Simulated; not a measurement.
# Rb2KF6V, PBE +U: a self-consistent calculation at fixed positions

Program: an electronic-structure code (development build), plane waves with its own PAW datasets. The cell is a slab in vacuum. It was generated, and needn't be a real material.

## Input

Lengths are in Å, energies in eV and positions fractional. Keys for the starting density, mixing and convergence are left out.

```yaml
crystal:
  lattice:
    - [6.286891, 0.0, 0.0]
    - [3.113539, 5.465087, 0.0]
    - [0.0, 0.0, 20.86174945]
  atoms:
    - { symbol: Rb, position: [0.47286, 0.481019, 0.5299487] }
    - { symbol: Rb, position: [0.795586, 0.763133, 0.40744426] }
    - { symbol: K, position: [0.811949, 0.761462, 0.59255574] }
    - { symbol: F, position: [0.956551, 0.436332, 0.51823271] }
    - { symbol: F, position: [0.404208, 0.975461, 0.51411316] }
    - { symbol: F, position: [0.271603, 0.811529, 0.43035097] }
    - { symbol: F, position: [0.854487, 0.226753, 0.42296503] }
    - { symbol: F, position: [0.232768, 0.324315, 0.41184841] }
    - { symbol: F, position: [0.963126, 0.002448, 0.53708545] }
    - { symbol: V, position: [0.134597, 0.126209, 0.4691365] }
kpoints:
  mp_grid: { grid: [4, 4, 1], shift: [0.5, 0.5, 0.0] }
magnetization:
  spin_polarized: true
scf:
  occupations: { method: fermi_dirac }
hamiltonian:
  pseudopotentials: { kind: paw }
  xc: pbe
  hubbard:
    projectors: all-electron-ortho-atomic
    sites: [{ species: V, l: d, u_eff: 6.35 }]
efield:
  axis: 3
  dipole_correction: true
  amplitude: 0.115
basis:
  ecutwfc: 420
```

## Result

- Free energy: -15841.2822 eV per cell, -1584.1282 eV per atom (its zero depends on the PAW datasets)
- Energy extrapolated to zero smearing: -15841.2757 eV per cell
- Valence electrons: 82
- k-points at the start of the run: 8
- Spin: collinear
- Total spin moment of the cell: about 2.0 μB

Electrons near each atom are the smooth valence density's integral over a sphere (radii in Å: Rb 1.40, K 1.40, F 0.96, V 1.40). The spheres may overlap, only waves up to 11 Å⁻¹ are summed, and the values aren't ionic charges. The spin moments are the program's own, from other spheres that don't overlap.

| Atom | Electrons | Spin moment, μB |
|---|---|---|
| Rb 1 | 7.44 | 0.00 |
| Rb 2 | 7.44 | 0.00 |
| K 3 | 7.88 | 0.00 |
| F 4 | 6.74 | 0.00 |
| F 5 | 6.81 | 0.01 |
| F 6 | 6.73 | 0.00 |
| F 7 | 6.75 | 0.00 |
| F 8 | 6.69 | 0.00 |
| F 9 | 6.69 | 0.00 |
| V 10 | 13.27 | 1.40 |

Eigenvalues of the Hubbard occupation matrices (spin up; spin down):

- V 10 3d: 0.11 0.16 0.23 0.99 0.99; 0.05 0.07 0.09 0.14 0.20

Long-wave Fourier components of the smooth valence density, as its integral over the cell times exp(-iG·r), in electrons:

| h k l | d, Å | Re | Im |
|---|---|---|---|
| 0 0 1 | 20.862 | -75.2 | -7.93 |
| 0 0 2 | 10.431 | 57.2 | 13.1 |
| 0 0 3 | 6.954 | -33.6 | -13.8 |
| 0 1 0 | 5.465 | 9.56 | -2.79 |
| 1 0 0 | 5.463 | 16.5 | -4.59 |
| 1 1 0 | 5.437 | -5.02 | -14.7 |
| 0 1 1 | 5.287 | -14.2 | 2.66 |
| 0 1 -1 | 5.287 | -4.32 | 4.91 |
| 1 0 1 | 5.284 | -20.5 | 3.36 |
| 1 0 -1 | 5.284 | -9.44 | 7.76 |
| 1 1 1 | 5.261 | -0.47 | 14.9 |
| 1 1 -1 | 5.261 | 7.34 | 15.2 |
| 0 0 4 | 5.215 | 11.5 | 9.83 |
| 0 1 2 | 4.841 | 16.9 | -3.93 |

This state isn't known to be the ground state.
